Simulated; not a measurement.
# Cd2Sb2S7, r2SCAN: a self-consistent calculation at fixed positions

Program: an electronic-structure code (development build), plane waves with its own PAW datasets. The cell is a known structure type with other elements put in, then strained and with its atoms displaced. It was generated, and needn't be a real material.

## Input

Lengths are in Å, energies in eV and positions fractional. Keys for the starting density, mixing and convergence are left out.

```yaml
crystal:
  lattice:
    - [4.2406, 5.452916, 0.10805]
    - [4.199065, -5.420996, 0.12797]
    - [1.04158, 0.015023, -5.773973]
  atoms:
    - { symbol: Cd, position: [0.299632, 0.696378, 0.504611] }
    - { symbol: Cd, position: [0.699819, 0.305736, 0.49803] }
    - { symbol: Sb, position: [0.227396, 0.225061, 0.088321] }
    - { symbol: Sb, position: [0.777981, 0.774545, 0.912635] }
    - { symbol: S, position: [0.006292, 0.000534, 0.999982] }
    - { symbol: S, position: [0.378419, 0.385807, 0.784148] }
    - { symbol: S, position: [0.616623, 0.614883, 0.215611] }
    - { symbol: S, position: [0.390645, 0.078017, 0.280304] }
    - { symbol: S, position: [0.920403, 0.604338, 0.730133] }
    - { symbol: S, position: [0.608046, 0.929713, 0.731608] }
    - { symbol: S, position: [0.084383, 0.390358, 0.267049] }
kpoints:
  mp_grid: { grid: [3, 3, 3], shift: [0.0, 0.5, 0.5] }
magnetization:
  spin_polarized: false
scf:
  occupations: { method: fermi_dirac }
  lower_state_search: "off"
hamiltonian:
  pseudopotentials: { kind: paw }
  xc: r2scan
basis:
  ecutwfc: 500
```

## Result

- Free energy: -35867.6787 eV per cell, -3260.6981 eV per atom (its zero depends on the PAW datasets)
- Energy extrapolated to zero smearing: -35867.6787 eV per cell
- Valence electrons: 112
- k-points at the start of the run: 14
- Spin: not polarised

Electrons near each atom are the smooth valence density's integral over a sphere (radii in Å: Cd 1.40, Sb 1.40, S 1.32). The spheres may overlap, only waves up to 11 Å⁻¹ are summed, and the values aren't ionic charges.

| Atom | Electrons |
|---|---|
| Cd 1 | 18.47 |
| Cd 2 | 18.48 |
| Sb 3 | 14.65 |
| Sb 4 | 14.46 |
| S 5 | 6.15 |
| S 6 | 5.69 |
| S 7 | 5.67 |
| S 8 | 5.70 |
| S 9 | 5.74 |
| S 10 | 5.64 |
| S 11 | 5.80 |

Long-wave Fourier components of the smooth valence density, as its integral over the cell times exp(-iG·r), in electrons:

| h k l | d, Å | Re | Im |
|---|---|---|---|
| 1 0 0 | 6.643 | -8.48 | -0.58 |
| 0 1 0 | 6.599 | -9.59 | -0.29 |
| 0 0 1 | 5.801 | -9.45 | 0.26 |
| 1 -1 0 | 5.437 | 3.84 | -0.66 |
| 1 0 1 | 4.660 | 1.25 | 0.16 |
| 0 1 1 | 4.632 | 0.51 | 0.03 |
| 1 1 0 | 4.174 | 0.08 | 0.15 |
| 1 0 -1 | 4.128 | 29.4 | -0.19 |
| 0 1 -1 | 4.126 | 30.7 | 0.17 |
| 1 -1 1 | 3.975 | 48.2 | -0.58 |
| 1 -1 -1 | 3.959 | 48.9 | 0.79 |
| 1 1 1 | 3.658 | -53.4 | 0.56 |
| 2 -1 0 | 3.333 | 24.6 | -0.35 |
| 2 0 0 | 3.322 | -33.2 | 0.18 |

This state isn't known to be the ground state.
